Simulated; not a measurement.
# Pt2Se4Cd2Hg2O4, r2SCAN: a self-consistent calculation at fixed positions

Program: an electronic-structure code (development build), plane waves with its own PAW datasets. The cell is a stack of two films. It was generated, and needn't be a real material.

## Input

Lengths are in Å, energies in eV and positions fractional. Keys for the starting density, mixing and convergence are left out.

```yaml
crystal:
  lattice:
    - [3.587777, 0.001642, 0.000731]
    - [-0.05951, -6.030425, -0.013654]
    - [0.002592, 0.029125, 12.6929]
  atoms:
    - { symbol: Pt, position: [0.247728, 0.571302, 0.219968] }
    - { symbol: Pt, position: [0.70277, 0.569481, 0.469938] }
    - { symbol: Se, position: [0.743122, 0.813375, 0.132358] }
    - { symbol: Se, position: [0.250354, 0.814021, 0.389494] }
    - { symbol: Se, position: [0.220259, 0.336099, 0.044143] }
    - { symbol: Se, position: [0.742128, 0.320131, 0.296597] }
    - { symbol: Cd, position: [0.180577, 0.977081, 0.727903] }
    - { symbol: Cd, position: [0.701598, 0.975501, 0.964264] }
    - { symbol: Hg, position: [0.921575, 0.462507, 0.611311] }
    - { symbol: Hg, position: [0.429086, 0.475032, 0.839467] }
    - { symbol: O, position: [0.177602, 0.184296, 0.570436] }
    - { symbol: O, position: [0.699134, 0.195781, 0.800104] }
    - { symbol: O, position: [0.711906, 0.766889, 0.653836] }
    - { symbol: O, position: [0.226167, 0.776066, 0.874358] }
kpoints:
  mp_grid: { grid: [5, 3, 2], shift: [0.5, 0.0, 0.5] }
magnetization:
  spin_polarized: false
scf:
  occupations: { method: fermi_dirac }
  lower_state_search: "off"
hamiltonian:
  pseudopotentials: { kind: paw }
  xc: r2scan
basis:
  ecutwfc: 500
```

## Result

- Free energy: -93441.6868 eV per cell, -6674.4062 eV per atom (its zero depends on the PAW datasets)
- Energy extrapolated to zero smearing: -93441.5888 eV per cell
- Valence electrons: 204
- k-points at the start of the run: 15
- Spin: not polarised

Electrons near each atom are the smooth valence density's integral over a sphere (radii in Å: Pt 1.40, Se 1.40, Cd 1.40, Hg 1.40, O 0.95). The spheres may overlap, only waves up to 11 Å⁻¹ are summed, and the values aren't ionic charges.

| Atom | Electrons |
|---|---|
| Pt 1 | 17.00 |
| Pt 2 | 17.49 |
| Se 3 | 15.11 |
| Se 4 | 14.91 |
| Se 5 | 14.85 |
| Se 6 | 14.90 |
| Cd 7 | 18.60 |
| Cd 8 | 18.68 |
| Hg 9 | 19.40 |
| Hg 10 | 18.75 |
| O 11 | 5.50 |
| O 12 | 5.60 |
| O 13 | 5.54 |
| O 14 | 5.62 |

Long-wave Fourier components of the smooth valence density, as its integral over the cell times exp(-iG·r), in electrons:

| h k l | d, Å | Re | Im |
|---|---|---|---|
| 0 0 1 | 12.693 | 4.22 | 8.68 |
| 0 0 2 | 6.346 | -7.12 | 0.77 |
| 0 1 0 | 6.030 | -23.9 | 13.7 |
| 0 1 -1 | 5.457 | 11.5 | -22.6 |
| 0 1 1 | 5.437 | 32.4 | 9.59 |
| 0 1 -2 | 4.381 | 4.12 | -2.92 |
| 0 1 2 | 4.362 | -0.10 | 4.16 |
| 0 0 3 | 4.231 | 2.81 | 1.26 |
| 1 0 0 | 3.588 | -0.72 | 1.21 |
| 0 1 -3 | 3.471 | 13.6 | 8.29 |
| 0 1 3 | 3.456 | 41.9 | -40.7 |
| 1 0 1 | 3.453 | -9.35 | -2.47 |
| 1 0 -1 | 3.452 | -24.2 | -6.97 |
| 0 0 4 | 3.173 | -2.86 | -1.07 |

This state isn't known to be the ground state.
